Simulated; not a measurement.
# Os2LuSi2, PBE: a self-consistent calculation at fixed positions

Program: an electronic-structure code (development build), plane waves with its own PAW datasets. The cell matches entry 1538244 of the Crystallography Open Database, at 0.986 times its volume per atom.

## Input

Lengths are in Å, energies in eV and positions fractional. Keys for the starting density, mixing and convergence are left out.

```yaml
crystal:
  lattice:
    - [0.0, 4.099808, 0.0]
    - [4.099808, 0.0, 0.0]
    - [2.049904, 2.049904, -4.763587]
  atoms:
    - { symbol: Os, position: [0.75, 0.25, 0.5] }
    - { symbol: Os, position: [0.25, 0.75, 0.5] }
    - { symbol: Lu, position: [0.0, 0.0, 0.0] }
    - { symbol: Si, position: [0.375, 0.375, 0.25] }
    - { symbol: Si, position: [0.625, 0.625, 0.75] }
kpoints:
  mp_grid: { grid: [5, 5, 4], shift: [0.5, 0.5, 0.5] }
magnetization:
  spin_polarized: false
scf:
  occupations: { method: methfessel_paxton, width: 0.0729 }
  lower_state_search: "off"
hamiltonian:
  pseudopotentials: { kind: paw }
  xc: pbe
basis:
  ecutwfc: 420
```

## Result

- Free energy: -38776.3936 eV per cell, -7755.2787 eV per atom (its zero depends on the PAW datasets)
- Energy extrapolated to zero smearing: -38776.3934 eV per cell
- Valence electrons: 65
- k-points at the start of the run: 30
- Spin: not polarised

Electrons near each atom are the smooth valence density's integral over a sphere (radii in Å: Os 1.40, Lu 1.40, Si 1.40). The spheres may overlap, only waves up to 11 Å⁻¹ are summed, and the values aren't ionic charges.

| Atom | Electrons |
|---|---|
| Os 1 | 15.24 |
| Os 2 | 15.24 |
| Lu 3 | 22.87 |
| Si 4 | 4.28 |
| Si 5 | 4.28 |

Long-wave Fourier components of the smooth valence density, as its integral over the cell times exp(-iG·r), in electrons:

| h k l | d, Å | Re | Im |
|---|---|---|---|
| 0 0 1 | 4.764 | -4.35 | 0.00 |
| 0 1 0 | 3.766 | 16.7 | 0.00 |
| 0 1 1 | 3.766 | 16.7 | 0.00 |
| 1 0 0 | 3.766 | 16.7 | 0.00 |
| 1 0 1 | 3.766 | 16.7 | 0.00 |
| 1 1 1 | 2.899 | 1.21 | 0.00 |
| 1 -1 0 | 2.899 | 1.21 | 0.00 |
| 0 1 2 | 2.511 | 16.1 | 0.00 |
| 0 1 -1 | 2.511 | 16.1 | 0.00 |
| 1 0 2 | 2.511 | 16.1 | 0.00 |
| 1 0 -1 | 2.511 | 16.1 | 0.00 |
| 1 1 0 | 2.477 | 29.5 | 0.00 |
| 1 1 2 | 2.477 | 29.5 | 0.00 |
| 1 -1 1 | 2.477 | 29.5 | 0.00 |

This state isn't known to be the ground state.
